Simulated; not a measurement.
# O6Ti2Hg2, r2SCAN: a self-consistent calculation at fixed positions

Program: an electronic-structure code (development build), plane waves with its own PAW datasets. The cell matches entry 1528887 of the Crystallography Open Database, at 0.987 times its volume per atom.

## Input

Lengths are in Å, energies in eV and positions fractional. Keys for the starting density, mixing and convergence are left out.

```yaml
crystal:
  lattice:
    - [2.67774, 4.637981, 0.0]
    - [-2.67774, 4.637981, 0.0]
    - [-2.67774, 1.54599, 4.515598]
  atoms:
    - { symbol: O, position: [0.665, 0.085, 0.75] }
    - { symbol: O, position: [0.25, 0.915, 0.75] }
    - { symbol: O, position: [0.835, 0.5, 0.75] }
    - { symbol: O, position: [0.75, 0.085, 0.25] }
    - { symbol: O, position: [0.335, 0.915, 0.25] }
    - { symbol: O, position: [0.165, 0.5, 0.25] }
    - { symbol: Ti, position: [0.0, 0.0, 0.0] }
    - { symbol: Ti, position: [0.5, 0.0, 0.5] }
    - { symbol: Hg, position: [0.25, 0.5, 0.75] }
    - { symbol: Hg, position: [0.75, 0.5, 0.25] }
kpoints:
  mp_grid: { grid: [4, 5, 4], shift: [0.0, 0.5, 0.0] }
magnetization:
  spin_polarized: false
scf:
  occupations: { method: fermi_dirac }
  lower_state_search: "off"
hamiltonian:
  pseudopotentials: { kind: paw }
  xc: r2scan
basis:
  ecutwfc: 500
```

## Result

- Free energy: -36081.1245 eV per cell, -3608.1125 eV per atom (its zero depends on the PAW datasets)
- Energy extrapolated to zero smearing: -36081.1245 eV per cell
- Valence electrons: 100
- k-points at the start of the run: 42
- Spin: not polarised

Electrons near each atom are the smooth valence density's integral over a sphere (radii in Å: O 0.95, Ti 1.40, Hg 1.40). The spheres may overlap, only waves up to 11 Å⁻¹ are summed, and the values aren't ionic charges.

| Atom | Electrons |
|---|---|
| O 1 | 5.74 |
| O 2 | 5.74 |
| O 3 | 5.74 |
| O 4 | 5.74 |
| O 5 | 5.74 |
| O 6 | 5.74 |
| Ti 7 | 11.83 |
| Ti 8 | 11.83 |
| Hg 9 | 18.51 |
| Hg 10 | 18.51 |

Long-wave Fourier components of the smooth valence density, as its integral over the cell times exp(-iG·r), in electrons:

| h k l | d, Å | Re | Im |
|---|---|---|---|
| 0 1 0 | 3.827 | -5.33 | 0.00 |
| 1 0 -1 | 3.827 | -5.33 | 0.00 |
| 1 1 1 | 3.827 | -5.33 | 0.00 |
| 1 1 -1 | 2.735 | 30.1 | 0.00 |
| 0 1 2 | 2.735 | 30.1 | 0.00 |
| 1 0 1 | 2.735 | 30.1 | 0.00 |
| 1 2 1 | 2.678 | 25.3 | 0.00 |
| 2 1 0 | 2.678 | 25.3 | 0.00 |
| 1 -1 -1 | 2.678 | 25.3 | 0.00 |
| 1 2 0 | 2.303 | 13.7 | 0.00 |
| 1 2 2 | 2.303 | -13.7 | 0.00 |
| 2 1 1 | 2.303 | 13.7 | 0.00 |
| 2 1 -1 | 2.303 | -13.7 | 0.00 |
| 1 -1 0 | 2.303 | -13.7 | 0.00 |

This state isn't known to be the ground state.
